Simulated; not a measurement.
# Dy2Ag2, PBE: a self-consistent calculation at fixed positions

Program: an electronic-structure code (development build), plane waves with its own PAW datasets. The cell matches entry 1509296 of the Crystallography Open Database, at 0.967 times its volume per atom.

## Input

Lengths are in Å, energies in eV and positions fractional. Keys for the starting density, mixing and convergence are left out.

```yaml
crystal:
  lattice:
    - [3.56742821, 0.0, 0.0]
    - [0.0, 3.56742821, 0.0]
    - [0.0, 0.0, 7.13485641]
  atoms:
    - { symbol: Dy, position: [0.5, 0.5, 0.25], spin: 5.0 }
    - { symbol: Dy, position: [0.5, 0.5, 0.75], spin: -5.0 }
    - { symbol: Ag, position: [0.0, 0.0, 0.0], spin: 0.0 }
    - { symbol: Ag, position: [0.0, 0.0, 0.5], spin: 0.0 }
kpoints:
  mp_grid: { grid: [5, 5, 3], shift: [0.0, 0.0, 0.5] }
magnetization:
  spin_polarized: true
scf:
  occupations: { method: gaussian, width: 0.072 }
hamiltonian:
  pseudopotentials: { kind: paw }
  xc: pbe
basis:
  ecutwfc: 420
```

## Result

- Free energy: -36393.0330 eV per cell, -9098.2582 eV per atom (its zero depends on the PAW datasets)
- Energy extrapolated to zero smearing: -36393.0163 eV per cell
- Valence electrons: 78
- k-points at the start of the run: 38 (the crystal's symmetry wasn't imposed)
- Spin: collinear
- Total spin moment of the cell: about 0.0 μB

Electrons near each atom are the smooth valence density's integral over a sphere (radii in Å: Dy 1.40, Ag 1.40). The spheres may overlap, only waves up to 11 Å⁻¹ are summed, and the values aren't ionic charges. The spin moments are the program's own, from other spheres that don't overlap.

| Atom | Electrons | Spin moment, μB |
|---|---|---|
| Dy 1 | 17.84 | 4.60 |
| Dy 2 | 17.84 | -4.60 |
| Ag 3 | 18.19 | 0.00 |
| Ag 4 | 18.19 | 0.00 |

Long-wave Fourier components of the smooth valence density, as its integral over the cell times exp(-iG·r), in electrons:

| h k l | d, Å | Re | Im |
|---|---|---|---|
| 0 1 0 | 3.567 | 0.14 | 0.00 |
| 1 0 0 | 3.567 | 0.14 | 0.00 |
| 0 0 2 | 3.567 | 0.17 | 0.00 |
| 1 1 0 | 2.523 | 43.7 | 0.00 |
| 1 -1 0 | 2.523 | 43.7 | 0.00 |
| 0 1 2 | 2.523 | 43.7 | 0.00 |
| 0 1 -2 | 2.523 | 43.7 | 0.00 |
| 1 0 2 | 2.523 | 43.7 | 0.00 |
| 1 0 -2 | 2.523 | 43.7 | 0.00 |
| 1 1 2 | 2.060 | -0.86 | 0.00 |
| 1 1 -2 | 2.060 | -0.89 | 0.00 |
| 1 -1 2 | 2.060 | -0.87 | 0.00 |
| 1 -1 -2 | 2.060 | -0.87 | 0.00 |
| 0 2 0 | 1.784 | 28.7 | 0.00 |

This state isn't known to be the ground state. An open f shell has many self-consistent states, and a run often ends in a higher one.
